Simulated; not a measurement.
# B4Ag2Ru2, a composed functional: a self-consistent calculation at fixed positions

Program: an electronic-structure code (development build), plane waves with its own PAW datasets. The cell is a known structure type with other elements put in, at an estimated volume. It was generated, and needn't be a real material.

## Input

Lengths are in Å, energies in eV and positions fractional. Keys for the starting density, mixing and convergence are left out.

```yaml
crystal:
  lattice:
    - [2.900695, 0.0, 0.0]
    - [-1.450348, 2.512079, 0.0]
    - [0.0, 0.0, 11.839002]
  atoms:
    - { symbol: B, position: [0.3333, 0.6667, 0.0804] }
    - { symbol: B, position: [0.6666, 0.3333, 0.5804] }
    - { symbol: B, position: [0.3333, 0.6667, 0.4196] }
    - { symbol: B, position: [0.6667, 0.3334, 0.9196] }
    - { symbol: Ag, position: [0.3333, 0.6667, 0.25] }
    - { symbol: Ag, position: [0.6666, 0.3333, 0.75] }
    - { symbol: Ru, position: [0.0, 0.0, 0.0] }
    - { symbol: Ru, position: [0.0, 0.0, 0.5] }
kpoints:
  mp_grid: { grid: [5, 5, 1], shift: [0, 0, 0] }
magnetization:
  spin_polarized: false
scf:
  occupations: { method: gaussian, width: 0.068 }
hamiltonian:
  pseudopotentials: { kind: paw }
  xc:
    exchange: pbe
    correlation: pbe
    exx: [{ coeff: 0.282, omega: 0.493 }, { coeff: 0.089 }]
basis:
  ecutwfc: 420
```

## Result

The hybrid ran on the mesh above. Its free energy and density were then corrected to a 7×7×2 mesh, by adding the change that a PBE run showed between the two meshes.

- Free energy: -27561.7460 eV per cell, -3445.2182 eV per atom (its zero depends on the PAW datasets)
- Valence electrons: 82
- k-points at the start of the run: 13
- Spin: not polarised

Electrons near each atom are the smooth valence density's integral over a sphere (radii in Å: B 1.15, Ag 1.40, Ru 1.40). The spheres may overlap, only waves up to 11 Å⁻¹ are summed, and the values aren't ionic charges.

| Atom | Electrons |
|---|---|
| B 1 | 3.65 |
| B 2 | 3.65 |
| B 3 | 3.65 |
| B 4 | 3.65 |
| Ag 5 | 18.43 |
| Ag 6 | 18.43 |
| Ru 7 | 16.74 |
| Ru 8 | 16.74 |

Long-wave Fourier components of the smooth valence density, as its integral over the cell times exp(-iG·r), in electrons:

| h k l | d, Å | Re | Im |
|---|---|---|---|
| 0 0 2 | 5.920 | -0.79 | 0.00 |
| 0 0 4 | 2.960 | 41.6 | 0.00 |
| 0 1 0 | 2.512 | 3.36 | 0.00 |
| 1 -1 0 | 2.512 | 3.36 | 0.00 |
| 1 0 0 | 2.512 | 3.36 | 0.00 |
| 0 1 1 | 2.457 | 19.9 | 0.00 |
| 0 1 -1 | 2.457 | -19.9 | 0.00 |
| 1 -1 1 | 2.457 | 19.9 | 0.01 |
| 1 -1 -1 | 2.457 | -19.9 | -0.01 |
| 1 0 1 | 2.457 | -19.9 | -0.01 |
| 1 0 -1 | 2.457 | 19.9 | 0.01 |
| 0 1 2 | 2.312 | 23.6 | 0.00 |
| 0 1 -2 | 2.312 | 23.6 | 0.00 |
| 1 -1 2 | 2.312 | 23.6 | 0.00 |

This state isn't known to be the ground state.
